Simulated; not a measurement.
# SeCl6, PBE: a self-consistent calculation at fixed positions

Program: an electronic-structure code (development build), plane waves with its own PAW datasets. The system is an isolated atom, molecule or cluster in a periodic box.

## Input

Lengths are in Å, energies in eV and positions fractional. Keys for the starting density, mixing and convergence are left out.

```yaml
crystal:
  lattice:
    - [13.01073, 0.0, 0.0]
    - [0.0, 13.336202, 0.0]
    - [0.0, 0.0, 12.602644]
  atoms:
    - { symbol: Se, position: [0.50022939, 0.496429964, 0.50140561], spin: 1.0 }
    - { symbol: Cl, position: [0.549059168, 0.637003415, 0.583995845] }
    - { symbol: Cl, position: [0.376727948, 0.475555947, 0.615644721] }
    - { symbol: Cl, position: [0.445858294, 0.362996585, 0.412912245] }
    - { symbol: Cl, position: [0.623272052, 0.52288152, 0.384355279] }
    - { symbol: Cl, position: [0.607793947, 0.41298447, 0.595946265] }
    - { symbol: Cl, position: [0.39343958, 0.587514105, 0.403711587] }
kpoints:
  mp_grid: { grid: [1, 1, 1], shift: [0.0, 0.0, 0.0] }
magnetization:
  spin_polarized: true
scf:
  occupations: { method: gaussian, width: 0.0698 }
hamiltonian:
  pseudopotentials: { kind: paw }
  xc: pbe
basis:
  ecutwfc: 420
total_charge: 1
```

## Result

- Free energy: -11937.9687 eV per cell, -1705.4241 eV per atom (its zero depends on the PAW datasets)
- Energy extrapolated to zero smearing: -11937.9419 eV per cell
- Valence electrons: 57
- k-points at the start of the run: 1
- Spin: collinear
- Total spin moment of the cell: about 1.0 μB

Electrons near each atom are the smooth valence density's integral over a sphere (radii in Å: Se 1.40, Cl 1.28). The spheres may overlap, only waves up to 11 Å⁻¹ are summed, and the values aren't ionic charges. The spin moments are the program's own, from other spheres that don't overlap.

| Atom | Electrons | Spin moment, μB |
|---|---|---|
| Se 1 | 15.74 | -0.01 |
| Cl 2 | 6.08 | 0.15 |
| Cl 3 | 6.13 | 0.10 |
| Cl 4 | 6.09 | 0.12 |
| Cl 5 | 6.10 | 0.12 |
| Cl 6 | 6.15 | 0.08 |
| Cl 7 | 6.09 | 0.14 |

Long-wave Fourier components of the smooth valence density, as its integral over the cell times exp(-iG·r), in electrons:

| h k l | d, Å | Re | Im |
|---|---|---|---|
| 0 1 0 | 13.336 | -48.5 | -0.38 |
| 1 0 0 | 13.011 | -47.8 | -0.14 |
| 0 0 1 | 12.603 | -47.5 | 0.01 |
| 1 1 0 | 9.313 | 40.3 | 0.36 |
| 1 -1 0 | 9.313 | 40.8 | -0.24 |
| 0 1 1 | 9.160 | 40.6 | 0.28 |
| 0 1 -1 | 9.160 | 40.5 | 0.36 |
| 1 0 1 | 9.052 | 39.7 | 0.05 |
| 1 0 -1 | 9.052 | 41.0 | 0.12 |
| 1 1 1 | 7.490 | -34.0 | -0.16 |
| 1 1 -1 | 7.490 | -34.4 | -0.41 |
| 1 -1 1 | 7.490 | -36.0 | 0.22 |
| 1 -1 -1 | 7.490 | -33.2 | 0.22 |
| 0 2 0 | 6.668 | 29.4 | 0.72 |

This state isn't known to be the ground state.
